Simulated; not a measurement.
# Pt5Sr, a composed functional: a self-consistent calculation at fixed positions

Program: an electronic-structure code (development build), plane waves with its own PAW datasets. The cell is a slab in vacuum. It was generated, and needn't be a real material.

## Input

Lengths are in Å, energies in eV and positions fractional. Keys for the starting density, mixing and convergence are left out.

```yaml
crystal:
  lattice:
    - [5.320244, 0.0, 0.0]
    - [0.03726, 4.26068, 0.0]
    - [0.0, 0.0, 20.28832987]
  atoms:
    - { symbol: Pt, position: [0.661248, 0.496228, 0.53994064] }
    - { symbol: Pt, position: [0.182964, 0.482417, 0.54018752] }
    - { symbol: Pt, position: [0.414299, 0.50256, 0.42075562] }
    - { symbol: Pt, position: [0.433663, 0.978047, 0.50377309] }
    - { symbol: Pt, position: [0.907452, 0.00151, 0.58103994] }
    - { symbol: Sr, position: [0.909826, 0.014998, 0.41896007] }
kpoints:
  mp_grid: { grid: [4, 4, 1], shift: [0.0, 0.0, 0.0] }
magnetization:
  spin_polarized: false
scf:
  occupations: { method: fermi_dirac }
  lower_state_search: "off"
hamiltonian:
  pseudopotentials: { kind: paw }
  xc: { exchange: { b88: 0.87, pbe: 0.13 }, correlation: pbe }
efield:
  axis: 3
  dipole_correction: true
  amplitude: -0.036
basis:
  ecutwfc: 420
```

## Result

- Free energy: -66344.9962 eV per cell, -11057.4994 eV per atom (its zero depends on the PAW datasets)
- Energy extrapolated to zero smearing: -66344.8723 eV per cell
- Valence electrons: 100
- k-points at the start of the run: 10
- Spin: not polarised

Electrons near each atom are the smooth valence density's integral over a sphere (radii in Å: Pt 1.40, Sr 1.40). The spheres may overlap, only waves up to 11 Å⁻¹ are summed, and the values aren't ionic charges.

| Atom | Electrons |
|---|---|
| Pt 1 | 17.15 |
| Pt 2 | 17.05 |
| Pt 3 | 16.90 |
| Pt 4 | 17.13 |
| Pt 5 | 16.84 |
| Sr 6 | 8.00 |

Long-wave Fourier components of the smooth valence density, as its integral over the cell times exp(-iG·r), in electrons:

| h k l | d, Å | Re | Im |
|---|---|---|---|
| 0 0 1 | 20.288 | -91.9 | 4.76 |
| 0 0 2 | 10.144 | 70.3 | -9.81 |
| 0 0 3 | 6.763 | -42.0 | 15.0 |
| 1 0 0 | 5.320 | -10.0 | -2.72 |
| 1 0 1 | 5.146 | 5.12 | 11.9 |
| 1 0 -1 | 5.146 | 16.0 | -5.42 |
| 0 0 4 | 5.072 | 14.8 | -19.6 |
| 1 0 2 | 4.711 | -2.82 | -19.0 |
| 1 0 -2 | 4.711 | -21.2 | 9.99 |
| 0 1 0 | 4.261 | -7.62 | -0.46 |
| 1 0 3 | 4.181 | 3.50 | 22.0 |
| 1 0 -3 | 4.181 | 23.7 | -9.85 |
| 0 1 1 | 4.170 | 7.82 | 4.10 |
| 0 1 -1 | 4.170 | 7.18 | -3.43 |

This state isn't known to be the ground state.
